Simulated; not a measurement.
# ZnBi2, PBE: a self-consistent calculation at fixed positions

Program: an electronic-structure code (development build), plane waves with its own PAW datasets. The cell is a known structure type with other elements put in, at an estimated volume. It was generated, and needn't be a real material.

## Input

Lengths are in Å, energies in eV and positions fractional. Keys for the starting density, mixing and convergence are left out.

```yaml
crystal:
  lattice:
    - [3.956314, 0.0, 0.0]
    - [-1.978157, 3.426271, 0.0]
    - [-1.978157, 1.14209, 6.671435]
  atoms:
    - { symbol: Zn, position: [0.0, 0.0, 0.0] }
    - { symbol: Bi, position: [0.25, 0.75, 0.75] }
    - { symbol: Bi, position: [0.75, 0.25, 0.25] }
kpoints:
  mp_grid: { grid: [5, 5, 3], shift: [0.5, 0.5, 0.0] }
magnetization:
  spin_polarized: false
scf:
  occupations: { method: fermi_dirac, width: 0.024 }
  lower_state_search: "off"
hamiltonian:
  pseudopotentials: { kind: paw }
  xc: pbe
basis:
  ecutwfc: 420
```

## Result

- Free energy: -28111.3456 eV per cell, -9370.4485 eV per atom (its zero depends on the PAW datasets)
- Energy extrapolated to zero smearing: -28111.3437 eV per cell
- Valence electrons: 42
- k-points at the start of the run: 24
- Spin: not polarised

Electrons near each atom are the smooth valence density's integral over a sphere (radii in Å: Zn 1.40, Bi 1.40). The spheres may overlap, only waves up to 11 Å⁻¹ are summed, and the values aren't ionic charges.

| Atom | Electrons |
|---|---|
| Zn 1 | 11.29 |
| Bi 2 | 12.73 |
| Bi 3 | 12.73 |

Long-wave Fourier components of the smooth valence density, as its integral over the cell times exp(-iG·r), in electrons:

| h k l | d, Å | Re | Im |
|---|---|---|---|
| 0 0 1 | 6.671 | 11.0 | 0.00 |
| 0 1 0 | 3.377 | 8.95 | 0.00 |
| 1 0 0 | 3.377 | 8.95 | 0.00 |
| 1 -1 -1 | 3.377 | 8.96 | 0.00 |
| 0 0 2 | 3.336 | -8.52 | 0.00 |
| 0 1 1 | 3.241 | -8.22 | 0.00 |
| 1 0 -1 | 3.241 | -8.22 | 0.00 |
| 1 -1 0 | 3.241 | -8.26 | 0.00 |
| 1 -1 -2 | 2.827 | 22.8 | 0.00 |
| 0 1 -1 | 2.827 | 22.8 | 0.00 |
| 1 0 1 | 2.827 | 22.8 | 0.00 |
| 1 0 -2 | 2.603 | 7.69 | 0.00 |
| 0 1 2 | 2.603 | 7.69 | 0.00 |
| 1 -1 1 | 2.603 | 7.69 | 0.00 |

This state isn't known to be the ground state.
